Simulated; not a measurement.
# SnTl2As2S6, r2SCAN: a self-consistent calculation at fixed positions

Program: an electronic-structure code (development build), plane waves with its own PAW datasets. The cell matches entry 9012866 of the Crystallography Open Database, at 0.982 times its volume per atom.

## Input

Lengths are in Å, energies in eV and positions fractional. Keys for the starting density, mixing and convergence are left out.

```yaml
crystal:
  lattice:
    - [6.639707, 0.0, 0.0]
    - [-3.319853, 5.750155, 0.0]
    - [0.0, 0.0, 7.120787]
  atoms:
    - { symbol: Sn, position: [0.0, 0.0, 0.0] }
    - { symbol: Tl, position: [0.33333, 0.66667, 0.3823] }
    - { symbol: Tl, position: [0.66667, 0.33333, 0.6177] }
    - { symbol: As, position: [0.33333, 0.66667, 0.9266] }
    - { symbol: As, position: [0.66667, 0.33333, 0.0734] }
    - { symbol: S, position: [0.2051, 0.3346, 0.7684] }
    - { symbol: S, position: [0.6654, 0.8705, 0.7684] }
    - { symbol: S, position: [0.1295, 0.7949, 0.7684] }
    - { symbol: S, position: [0.7949, 0.6654, 0.2316] }
    - { symbol: S, position: [0.3346, 0.1295, 0.2316] }
    - { symbol: S, position: [0.8705, 0.2051, 0.2316] }
kpoints:
  mp_grid: { grid: [3, 3, 3], shift: [0.0, 0.0, 0.0] }
magnetization:
  spin_polarized: false
scf:
  occupations: { method: fermi_dirac }
  lower_state_search: "off"
hamiltonian:
  pseudopotentials: { kind: paw }
  xc: r2scan
basis:
  ecutwfc: 500
```

## Result

- Free energy: -44124.0800 eV per cell, -4011.2800 eV per atom (its zero depends on the PAW datasets)
- Energy extrapolated to zero smearing: -44124.0798 eV per cell
- Valence electrons: 106
- k-points at the start of the run: 8
- Spin: not polarised

Electrons near each atom are the smooth valence density's integral over a sphere (radii in Å: Sn 1.40, Tl 1.40, As 1.40, S 1.32). The spheres may overlap, only waves up to 11 Å⁻¹ are summed, and the values aren't ionic charges.

| Atom | Electrons |
|---|---|
| Sn 1 | 12.25 |
| Tl 2 | 11.14 |
| Tl 3 | 11.14 |
| As 4 | 14.26 |
| As 5 | 14.26 |
| S 6 | 5.38 |
| S 7 | 5.38 |
| S 8 | 5.38 |
| S 9 | 5.38 |
| S 10 | 5.38 |
| S 11 | 5.38 |

Long-wave Fourier components of the smooth valence density, as its integral over the cell times exp(-iG·r), in electrons:

| h k l | d, Å | Re | Im |
|---|---|---|---|
| 0 0 1 | 7.121 | 23.7 | 0.00 |
| 0 1 0 | 5.750 | -7.70 | 0.00 |
| 1 0 0 | 5.750 | -7.70 | 0.00 |
| 1 -1 0 | 5.750 | -7.70 | 0.00 |
| 0 1 1 | 4.474 | 2.00 | 0.00 |
| 0 1 -1 | 4.474 | 12.1 | 0.00 |
| 1 0 1 | 4.474 | 12.1 | 0.00 |
| 1 0 -1 | 4.474 | 2.00 | 0.00 |
| 1 -1 1 | 4.474 | 2.00 | 0.00 |
| 1 -1 -1 | 4.474 | 12.1 | 0.00 |
| 0 0 2 | 3.560 | 4.34 | 0.00 |
| 1 1 0 | 3.320 | 38.5 | 0.00 |
| 1 -2 0 | 3.320 | 38.5 | 0.00 |
| 2 -1 0 | 3.320 | 38.5 | 0.00 |

This state isn't known to be the ground state.
